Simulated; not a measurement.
# Ba2Co2S4, r2SCAN: a self-consistent calculation at fixed positions

Program: an electronic-structure code (development build), plane waves with its own PAW datasets. The cell is disordered. It was generated, and needn't be a real material.

## Input

Lengths are in Å, energies in eV and positions fractional. Keys for the starting density, mixing and convergence are left out.

```yaml
crystal:
  lattice:
    - [6.373221, -0.609603, -0.858966]
    - [0.707469, 5.744813, 0.334998]
    - [1.291145, -0.624651, 5.566881]
  atoms:
    - { symbol: Ba, position: [0.593573, 0.448237, 0.170077] }
    - { symbol: Ba, position: [0.076649, 0.006222, 0.554862] }
    - { symbol: Co, position: [0.578095, 0.175471, 0.665897] }
    - { symbol: Co, position: [0.09144, 0.57218, 0.169311] }
    - { symbol: S, position: [0.501989, 0.744199, 0.643254] }
    - { symbol: S, position: [0.199886, 0.504013, 0.724676] }
    - { symbol: S, position: [0.743149, 0.939169, 0.995597] }
    - { symbol: S, position: [0.82946, 0.524839, 0.660376] }
kpoints:
  mp_grid: { grid: [3, 3, 3], shift: [0.0, 0.0, 0.5] }
magnetization:
  spin_polarized: false
scf:
  occupations: { method: cold, width: 0.2383 }
  lower_state_search: "off"
hamiltonian:
  pseudopotentials: { kind: paw }
  xc: r2scan
basis:
  ecutwfc: 500
```

## Result

- Free energy: -25814.3629 eV per cell, -3226.7954 eV per atom (its zero depends on the PAW datasets)
- Energy extrapolated to zero smearing: -25814.4141 eV per cell
- Valence electrons: 78
- k-points at the start of the run: 14
- Spin: not polarised

Electrons near each atom are the smooth valence density's integral over a sphere (radii in Å: Ba 1.40, Co 1.39, S 1.32). The spheres may overlap, only waves up to 11 Å⁻¹ are summed, and the values aren't ionic charges.

| Atom | Electrons |
|---|---|
| Ba 1 | 7.36 |
| Ba 2 | 7.34 |
| Co 3 | 16.12 |
| Co 4 | 16.01 |
| S 5 | 5.22 |
| S 6 | 5.21 |
| S 7 | 5.18 |
| S 8 | 5.23 |

Long-wave Fourier components of the smooth valence density, as the integral over the cell of the density times exp(-iG·r), in electrons:

| h k l | d, Å | Re | Im |
|---|---|---|---|
| 1 0 0 | 6.424 | -1.55 | 4.48 |
| 0 1 0 | 5.795 | -11.8 | -2.00 |
| 0 0 1 | 5.716 | -4.81 | 8.69 |
| 1 0 1 | 4.508 | -2.03 | -16.5 |
| 1 1 0 | 4.350 | -2.01 | 23.1 |
| 1 -1 0 | 4.257 | -19.1 | -5.28 |
| 0 1 -1 | 4.124 | -22.0 | -8.52 |
| 1 0 -1 | 4.066 | 15.2 | 15.4 |
| 0 1 1 | 4.017 | 1.12 | 23.4 |
| 1 -1 1 | 3.568 | 1.14 | 6.47 |
| 1 1 1 | 3.549 | -5.57 | 7.72 |
| 1 1 -1 | 3.381 | -4.85 | 4.50 |
| 1 -1 -1 | 3.279 | -4.54 | 7.15 |
| 2 0 0 | 3.212 | 12.2 | -28.9 |

This state isn't known to be the ground state. Spin polarisation was switched off, and a magnetic state may lie much lower.
